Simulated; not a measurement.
# CuO, PBE +U: a self-consistent calculation at fixed positions

Program: an electronic-structure code (development build), plane waves with its own PAW datasets. The cell is a known structure type with other elements put in, at an estimated volume. It was generated, and needn't be a real material.

## Input

Lengths are in Å, energies in eV and positions fractional. Keys for the starting density, mixing and convergence are left out.

```yaml
crystal:
  lattice:
    - [0.0, 2.11619595, 2.11619595]
    - [2.11619595, 0.0, 2.11619595]
    - [2.11619595, 2.11619595, 0.0]
  atoms:
    - { symbol: Cu, position: [0.0, 0.0, 0.0], spin: 1.0 }
    - { symbol: O, position: [0.5, 0.5, 0.5] }
kpoints:
  mp_grid: { grid: [7, 7, 7], shift: [0.0, 0.0, 0.0] }
magnetization:
  spin_polarized: true
scf:
  occupations: { method: gaussian, width: 0.0122 }
hamiltonian:
  pseudopotentials: { kind: paw }
  xc: pbe
  hubbard:
    projectors: all-electron-ortho-atomic
    sites: [{ species: Cu, l: d, u_eff: 3.01 }]
basis:
  ecutwfc: 420
```

## Result

- Free energy: -7190.2409 eV per cell, -3595.1204 eV per atom (its zero depends on the PAW datasets)
- Energy extrapolated to zero smearing: -7190.2408 eV per cell
- Valence electrons: 25
- k-points at the start of the run: 20
- Spin: collinear
- Total spin moment of the cell: about 0.6 μB

Electrons near each atom are the smooth valence density's integral over a sphere (radii in Å: Cu 1.40, O 0.95). The spheres may overlap, only waves up to 11 Å⁻¹ are summed, and the values aren't ionic charges. The spin moments are the program's own, from other spheres that don't overlap.

| Atom | Electrons | Spin moment, μB |
|---|---|---|
| Cu 1 | 18.66 | 0.33 |
| O 2 | 5.59 | 0.22 |

Eigenvalues of the Hubbard occupation matrices (spin up; spin down):

- Cu 1 3d: 0.95 0.95 1.00 1.00 1.00; 0.80 0.80 1.00 1.00 1.00

Long-wave Fourier components of the smooth valence density, as its integral over the cell times exp(-iG·r), in electrons:

| h k l | d, Å | Re | Im |
|---|---|---|---|
| 0 0 1 | 2.444 | 9.32 | 0.00 |
| 0 1 0 | 2.444 | 9.32 | 0.00 |
| 1 0 0 | 2.444 | 9.32 | 0.00 |
| 1 1 1 | 2.444 | 9.32 | 0.00 |
| 0 1 1 | 2.116 | 15.1 | 0.00 |
| 1 0 1 | 2.116 | 15.1 | 0.00 |
| 1 1 0 | 2.116 | 15.1 | 0.00 |
| 0 1 -1 | 1.496 | 10.4 | 0.00 |
| 1 0 -1 | 1.496 | 10.4 | 0.00 |
| 1 1 2 | 1.496 | 10.4 | 0.00 |
| 1 -1 0 | 1.496 | 10.4 | 0.00 |
| 1 2 1 | 1.496 | 10.4 | 0.00 |
| 2 1 1 | 1.496 | 10.4 | 0.00 |
| 0 1 2 | 1.276 | 5.78 | 0.00 |

This state isn't known to be the ground state.
